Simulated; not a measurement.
# CrSe2Cu, PBE: a self-consistent calculation at fixed positions

Program: an electronic-structure code (development build), plane waves with its own PAW datasets. The cell is a crystal's, with a point defect. It was generated, and needn't be a real material.

## Input

Lengths are in Å, energies in eV and positions fractional. Keys for the starting density, mixing and convergence are left out.

```yaml
crystal:
  lattice:
    - [3.691913, -0.056815, -0.09316]
    - [-1.89516, 3.296194, -0.067003]
    - [-2.026553, 0.886507, 6.479457]
  atoms:
    - { symbol: Cr, position: [0.997742, 0.986155, 0.001887], spin: 3.0 }
    - { symbol: Se, position: [0.123431, 0.863698, 0.398533] }
    - { symbol: Se, position: [0.748231, 0.26196, 0.229682] }
    - { symbol: Cu, position: [0.252313, 0.759902, 0.771327], spin: 1.0 }
kpoints:
  mp_grid: { grid: [6, 6, 3], shift: [0.0, 0.0, 0.0] }
magnetization:
  spin_polarized: true
scf:
  occupations: { method: fermi_dirac, width: 0.0664 }
hamiltonian:
  pseudopotentials: { kind: paw }
  xc: pbe
basis:
  ecutwfc: 420
```

## Result

- Free energy: -20937.2364 eV per cell, -5234.3091 eV per atom (its zero depends on the PAW datasets)
- Energy extrapolated to zero smearing: -20937.2177 eV per cell
- Valence electrons: 65
- k-points at the start of the run: 56
- Spin: collinear
- Total spin moment of the cell: about 3.0 μB

Electrons near each atom are the smooth valence density's integral over a sphere (radii in Å: Cr 1.40, Se 1.40, Cu 1.40). The spheres may overlap, only waves up to 11 Å⁻¹ are summed, and the values aren't ionic charges. The spin moments are the program's own, from other spheres that don't overlap.

| Atom | Electrons | Spin moment, μB |
|---|---|---|
| Cr 1 | 13.22 | 2.83 |
| Se 2 | 15.29 | -0.02 |
| Se 3 | 15.32 | -0.11 |
| Cu 4 | 18.38 | 0.03 |

Long-wave Fourier components of the smooth valence density, as the integral over the cell of the density times exp(-iG·r), in electrons:

| h k l | d, Å | Re | Im |
|---|---|---|---|
| 0 0 1 | 6.452 | 5.24 | -5.47 |
| 0 1 0 | 3.253 | 17.3 | 13.2 |
| 0 0 2 | 3.226 | -12.3 | 11.7 |
| 1 -1 -1 | 3.216 | 13.8 | 11.5 |
| 1 0 0 | 3.084 | 17.0 | -11.3 |
| 1 0 -1 | 3.081 | -17.7 | 10.6 |
| 1 -1 0 | 3.076 | -16.8 | -13.3 |
| 0 1 1 | 3.025 | -16.6 | -7.88 |
| 0 1 -1 | 2.798 | 22.9 | -2.38 |
| 1 -1 -2 | 2.715 | 22.0 | -0.09 |
| 1 0 1 | 2.557 | 21.6 | 0.55 |
| 1 0 -2 | 2.552 | -1.84 | -4.63 |
| 1 -1 1 | 2.479 | -0.23 | 3.31 |
| 0 1 2 | 2.410 | -2.90 | 5.19 |

This state isn't known to be the ground state.
